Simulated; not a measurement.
# ScAu2, a composed functional: a self-consistent calculation at fixed positions

Program: an electronic-structure code (development build), plane waves with its own PAW datasets. The cell is a crystal's, with a point defect. It was generated, and needn't be a real material.

## Input

Lengths are in Å, energies in eV and positions fractional. Keys for the starting density, mixing and convergence are left out.

```yaml
crystal:
  lattice:
    - [3.358598, -0.093579, -3.30094]
    - [-0.020234, 3.456869, 0.073344]
    - [3.397435, 0.05311, 3.339777]
  atoms:
    - { symbol: Sc, position: [0.503066, 0.491025, 0.031637] }
    - { symbol: Au, position: [0.984852, 0.998061, 0.015884] }
    - { symbol: Au, position: [0.50732, 0.984135, 0.514276] }
kpoints:
  mp_grid: { grid: [3, 3, 3], shift: [0, 0, 0] }
magnetization:
  spin_polarized: false
scf:
  occupations: { method: fermi_dirac, width: 0.0388 }
hamiltonian:
  pseudopotentials: { kind: paw }
  xc: { exchange: pbesol, correlation: pbesol, exx: { coeff: 0.099 } }
basis:
  ecutwfc: 420
```

## Result

The hybrid ran on the mesh above. Its free energy and density were then corrected to a 4×5×4 mesh, by adding the change that a PBEsol run showed between the two meshes.

- Free energy: -28160.0429 eV per cell, -9386.6810 eV per atom (its zero depends on the PAW datasets)
- Valence electrons: 49
- k-points at the start of the run: 14
- Spin: not polarised

Electrons near each atom are the smooth valence density's integral over a sphere (radii in Å: Sc 1.40, Au 1.40). The spheres may overlap, only waves up to 11 Å⁻¹ are summed, and the values aren't ionic charges.

| Atom | Electrons |
|---|---|
| Sc 1 | 9.36 |
| Au 2 | 17.76 |
| Au 3 | 17.75 |

Long-wave Fourier components of the smooth valence density, as its integral over the cell times exp(-iG·r), in electrons:

| h k l | d, Å | Re | Im |
|---|---|---|---|
| 0 0 1 | 4.763 | 8.10 | -1.82 |
| 1 0 0 | 4.706 | -8.30 | 2.35 |
| 0 1 0 | 3.454 | 19.3 | 1.08 |
| 1 0 1 | 3.378 | 18.9 | -0.26 |
| 1 0 -1 | 3.318 | 18.4 | 1.82 |
| 1 -1 0 | 2.838 | 5.91 | 2.10 |
| 0 1 1 | 2.827 | -5.82 | -0.26 |
| 0 1 -1 | 2.767 | -5.41 | -2.27 |
| 1 1 0 | 2.734 | 5.60 | 0.77 |
| 1 -1 -1 | 2.446 | 23.8 | 1.82 |
| 1 -1 1 | 2.430 | 23.4 | -3.72 |
| 1 1 1 | 2.400 | 23.4 | -1.07 |
| 0 0 2 | 2.381 | 22.6 | -5.39 |
| 2 0 0 | 2.353 | 22.8 | 0.70 |

This state isn't known to be the ground state.
